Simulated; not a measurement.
# PbCdLi2, r2SCAN: a self-consistent calculation at fixed positions

Program: an electronic-structure code (development build), plane waves with its own PAW datasets. The cell is strained, with displaced atoms. It was generated, and needn't be a real material.

## Input

Lengths are in Å, energies in eV and positions fractional. Keys for the starting density, mixing and convergence are left out.

```yaml
crystal:
  lattice:
    - [0.005632, 3.270297, 3.29679]
    - [3.330468, -0.036477, 3.338899]
    - [3.265789, 3.247726, 0.028202]
  atoms:
    - { symbol: Pb, position: [0.524058, 0.492924, 0.489365] }
    - { symbol: Cd, position: [0.975216, 0.969235, 0.036532] }
    - { symbol: Li, position: [0.224059, 0.247419, 0.284468] }
    - { symbol: Li, position: [0.774719, 0.753021, 0.740334] }
kpoints:
  mp_grid: { grid: [5, 5, 5], shift: [0.5, 0.5, 0.0] }
magnetization:
  spin_polarized: false
scf:
  occupations: { method: gaussian, width: 0.262 }
  lower_state_search: "off"
hamiltonian:
  pseudopotentials: { kind: paw }
  xc: r2scan
basis:
  ecutwfc: 500
```

## Result

- Free energy: -20600.3393 eV per cell, -5150.0848 eV per atom (its zero depends on the PAW datasets)
- Energy extrapolated to zero smearing: -20600.3194 eV per cell
- Valence electrons: 40
- k-points at the start of the run: 63
- Spin: not polarised

Electrons near each atom are the smooth valence density's integral over a sphere (radii in Å: Pb 1.40, Cd 1.40, Li 1.40). The spheres may overlap, only waves up to 11 Å⁻¹ are summed, and the values aren't ionic charges.

| Atom | Electrons |
|---|---|
| Pb 1 | 12.17 |
| Cd 2 | 18.78 |
| Li 3 | 2.84 |
| Li 4 | 2.85 |

Long-wave Fourier components of the smooth valence density, as its integral over the cell times exp(-iG·r), in electrons:

| h k l | d, Å | Re | Im |
|---|---|---|---|
| 0 1 0 | 3.856 | 5.90 | 2.56 |
| 1 1 1 | 3.800 | 5.84 | 2.22 |
| 1 0 0 | 3.792 | 6.72 | 3.78 |
| 0 0 1 | 3.757 | 5.13 | -4.05 |
| 1 1 0 | 3.303 | 17.8 | 4.02 |
| 0 1 1 | 3.294 | 18.6 | 0.71 |
| 1 0 1 | 3.277 | 18.5 | -1.46 |
| 1 2 1 | 2.358 | 19.2 | 3.19 |
| 1 -1 0 | 2.344 | 19.5 | -1.46 |
| 0 1 -1 | 2.331 | 18.5 | 4.61 |
| 2 1 1 | 2.322 | 18.8 | 1.72 |
| 1 0 -1 | 2.308 | 18.2 | 3.17 |
| 1 1 2 | 2.303 | 19.2 | -1.52 |
| 0 2 1 | 2.008 | 5.27 | 0.77 |

This state isn't known to be the ground state.
